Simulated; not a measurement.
# TbPb3, PBE: a self-consistent calculation at fixed positions

Program: an electronic-structure code (development build), plane waves with its own PAW datasets. The cell is strained, with displaced atoms. It was generated, and needn't be a real material.

## Input

Lengths are in Å, energies in eV and positions fractional. Keys for the starting density, mixing and convergence are left out.

```yaml
crystal:
  lattice:
    - [4.872416, -0.003417, -0.033527]
    - [-0.003417, 4.874059, 0.03295]
    - [-0.033527, 0.03295, 4.851204]
  atoms:
    - { symbol: Tb, position: [0.972507, 0.935314, 0.9644], spin: 6, spin_axis: [1.0, 0.0, 0.0] }
    - { symbol: Pb, position: [0.00821, 0.550492, 0.433489] }
    - { symbol: Pb, position: [0.530193, 0.929059, 0.47748] }
    - { symbol: Pb, position: [0.55383, 0.397988, 0.066221] }
kpoints:
  mp_grid: { grid: [4, 4, 4], shift: [0.5, 0.5, 0.5] }
magnetization:
  noncollinear: true
  spin_orbit: false
  spin_spiral: { q: [-0.487, -0.144, -0.499] }
scf:
  occupations: { method: gaussian, width: 0.0103 }
hamiltonian:
  pseudopotentials: { kind: paw }
  xc: pbe
basis:
  ecutwfc: 420
```

## Result

- Free energy: -45662.9528 eV per cell, -11415.7382 eV per atom (its zero depends on the PAW datasets)
- Energy extrapolated to zero smearing: -45662.9526 eV per cell
- Valence electrons: 61
- k-points at the start of the run: 32
- Spin: spinor wavefunctions

Electrons near each atom are the smooth valence density's integral over a sphere (radii in Å: Tb 1.40, Pb 1.40). The spheres may overlap, only waves up to 11 Å⁻¹ are summed, and the values aren't ionic charges. The spin moments are the program's own, under a smooth weight round each atom that overlaps its neighbours', so an atom can show some of a neighbour's spin and they needn't add up to the total. Each is in the spiral's frame at its atom.

| Atom | Electrons | Spin moment (x, y, z), μB |
|---|---|---|
| Tb 1 | 16.80 | 5.46, 0.00, 0.00 |
| Pb 2 | 12.19 | 0.00, 0.00, 0.00 |
| Pb 3 | 12.13 | 0.00, 0.00, 0.00 |
| Pb 4 | 12.12 | 0.00, 0.00, 0.00 |

Long-wave Fourier components of the smooth valence density, as its integral over the cell times exp(-iG·r), in electrons:

| h k l | d, Å | Re | Im |
|---|---|---|---|
| 0 1 0 | 4.874 | 4.78 | 7.58 |
| 1 0 0 | 4.872 | 5.01 | 7.67 |
| 0 0 1 | 4.851 | 4.15 | -6.81 |
| 0 1 1 | 3.462 | 3.32 | 1.69 |
| 1 0 -1 | 3.461 | 4.62 | -0.13 |
| 1 -1 0 | 3.448 | 1.95 | -7.17 |
| 1 1 0 | 3.443 | 2.48 | 10.5 |
| 0 1 -1 | 3.415 | 6.37 | -13.2 |
| 1 0 1 | 3.414 | 5.96 | 7.24 |
| 1 -1 -1 | 2.836 | 27.8 | -14.6 |
| 1 1 -1 | 2.808 | 27.3 | 4.32 |
| 1 1 1 | 2.808 | 27.9 | 10.2 |
| 1 -1 1 | 2.785 | 23.4 | -5.80 |
| 0 2 0 | 2.437 | 16.6 | 13.7 |

This state isn't known to be the ground state. An open f shell has many self-consistent states, and a run often ends in a higher one.
